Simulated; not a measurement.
# C2SiH8, r2SCAN: a self-consistent calculation at fixed positions

Program: an electronic-structure code (development build), plane waves with its own PAW datasets. The system is an isolated atom, molecule or cluster in a periodic box.

## Input

Lengths are in Å, energies in eV and positions fractional. Keys for the starting density, mixing and convergence are left out.

```yaml
crystal:
  lattice:
    - [12.079978, 0.0, 0.0]
    - [0.0, 12.048377, 0.0]
    - [0.0, 0.0, 13.654705]
  atoms:
    - { symbol: C, position: [0.503964154, 0.553495637, 0.468792074] }
    - { symbol: Si, position: [0.515831409, 0.518887651, 0.604725136] }
    - { symbol: C, position: [0.462529659, 0.446104793, 0.412141554] }
    - { symbol: H, position: [0.585675361, 0.577619286, 0.445389147] }
    - { symbol: H, position: [0.448405508, 0.616730729, 0.45962863] }
    - { symbol: H, position: [0.617733374, 0.487205547, 0.627147356] }
    - { symbol: H, position: [0.483545012, 0.6131639, 0.661818215] }
    - { symbol: H, position: [0.441613059, 0.423487383, 0.624042327] }
    - { symbol: H, position: [0.382266626, 0.427661345, 0.442640131] }
    - { symbol: H, position: [0.51578981, 0.383269271, 0.423732289] }
    - { symbol: H, position: [0.455570625, 0.467055073, 0.338181785] }
kpoints:
  mp_grid: { grid: [1, 1, 1], shift: [0.0, 0.0, 0.0] }
magnetization:
  spin_polarized: false
scf:
  occupations: { method: fermi_dirac }
  lower_state_search: "off"
hamiltonian:
  pseudopotentials: { kind: paw }
  xc: r2scan
basis:
  ecutwfc: 500
```

## Result

- Free energy: -1270.5190 eV per cell, -115.5017 eV per atom (its zero depends on the PAW datasets)
- Energy extrapolated to zero smearing: -1270.5190 eV per cell
- Valence electrons: 20
- k-points at the start of the run: 1
- Spin: not polarised

Electrons near each atom are the smooth valence density's integral over a sphere (radii in Å: C 1.06, Si 1.40, H 0.66). The spheres may overlap, only waves up to 11 Å⁻¹ are summed, and the values aren't ionic charges.

| Atom | Electrons |
|---|---|
| C 1 | 4.55 |
| Si 2 | 4.34 |
| C 3 | 4.72 |
| H 4 | 0.89 |
| H 5 | 0.97 |
| H 6 | 0.84 |
| H 7 | 0.77 |
| H 8 | 0.74 |
| H 9 | 0.90 |
| H 10 | 1.00 |
| H 11 | 0.94 |

Long-wave Fourier components of the smooth valence density, as its integral over the cell times exp(-iG·r), in electrons:

| h k l | d, Å | Re | Im |
|---|---|---|---|
| 0 0 1 | 13.655 | -16.2 | -0.43 |
| 1 0 0 | 12.080 | -18.3 | -0.89 |
| 0 1 0 | 12.048 | -17.7 | 0.35 |
| 1 0 1 | 9.048 | 13.7 | 1.26 |
| 1 0 -1 | 9.048 | 15.9 | 0.20 |
| 0 1 1 | 9.034 | 13.2 | 0.00 |
| 0 1 -1 | 9.034 | 15.4 | -0.80 |
| 1 1 0 | 8.531 | 15.5 | 0.26 |
| 1 -1 0 | 8.531 | 16.9 | 1.13 |
| 1 1 1 | 7.235 | -10.3 | -0.37 |
| 1 1 -1 | 7.235 | -14.7 | 0.13 |
| 1 -1 1 | 7.235 | -13.7 | -1.80 |
| 1 -1 -1 | 7.235 | -13.7 | -0.27 |
| 0 0 2 | 6.827 | 7.57 | 2.07 |

This state isn't known to be the ground state.
